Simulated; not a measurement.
# TaNi2H2, revPBE: a self-consistent calculation at fixed positions

Program: an electronic-structure code (development build), plane waves with its own PAW datasets. The cell is a known structure type with other elements put in, at an estimated volume. It was generated, and needn't be a real material.

## Input

Lengths are in Å, energies in eV and positions fractional. Keys for the starting density, mixing and convergence are left out.

```yaml
crystal:
  lattice:
    - [1.75070123, 3.03230038, 0.0]
    - [-1.75070123, 3.03230038, 0.0]
    - [0.0, 0.0, 4.82654828]
  atoms:
    - { symbol: Ta, position: [0.0, 0.0, 0.0], spin: 0.0 }
    - { symbol: Ni, position: [0.3333, 0.3334, 0.226], spin: 2.0 }
    - { symbol: Ni, position: [0.6667, 0.6666, 0.774], spin: 2.0 }
    - { symbol: H, position: [0.3333, 0.3334, 0.446], spin: 0.0 }
    - { symbol: H, position: [0.6667, 0.6666, 0.554], spin: 0.0 }
kpoints:
  mp_grid: { grid: [6, 6, 4], shift: [0.0, 0.0, 0.0] }
magnetization:
  spin_polarized: true
scf:
  occupations: { method: cold, width: 0.0398 }
hamiltonian:
  pseudopotentials: { kind: paw }
  xc: revpbe
basis:
  ecutwfc: 420
```

## Result

- Free energy: -21649.6646 eV per cell, -4329.9329 eV per atom (its zero depends on the PAW datasets)
- Energy extrapolated to zero smearing: -21649.6646 eV per cell
- Valence electrons: 51
- k-points at the start of the run: 47
- Spin: collinear, with every site's spin moment under 0.01 μB

Electrons near each atom are the smooth valence density's integral over a sphere (radii in Å: Ta 1.40, Ni 1.38, H 0.66). The spheres may overlap, only waves up to 11 Å⁻¹ are summed, and the values aren't ionic charges.

| Atom | Electrons |
|---|---|
| Ta 1 | 11.79 |
| Ni 2 | 18.68 |
| Ni 3 | 18.68 |
| H 4 | 1.34 |
| H 5 | 1.34 |

Long-wave Fourier components of the smooth valence density, as its integral over the cell times exp(-iG·r), in electrons:

| h k l | d, Å | Re | Im |
|---|---|---|---|
| 0 0 1 | 4.827 | 12.9 | 0.00 |
| 0 1 0 | 3.032 | -7.78 | 0.00 |
| 1 1 0 | 3.032 | -7.77 | 0.00 |
| 1 0 0 | 3.032 | -7.77 | 0.00 |
| 0 1 1 | 2.568 | -17.7 | 0.00 |
| 0 1 -1 | 2.568 | 25.8 | 0.00 |
| 1 1 1 | 2.568 | 25.8 | 0.00 |
| 1 1 -1 | 2.568 | -17.8 | 0.00 |
| 1 0 1 | 2.568 | -17.8 | 0.00 |
| 1 0 -1 | 2.568 | 25.8 | 0.00 |
| 0 0 2 | 2.413 | -17.1 | 0.00 |
| 0 1 2 | 1.888 | 7.65 | 0.00 |
| 0 1 -2 | 1.888 | 17.0 | 0.00 |
| 1 0 2 | 1.888 | 7.64 | 0.00 |

This state isn't known to be the ground state.
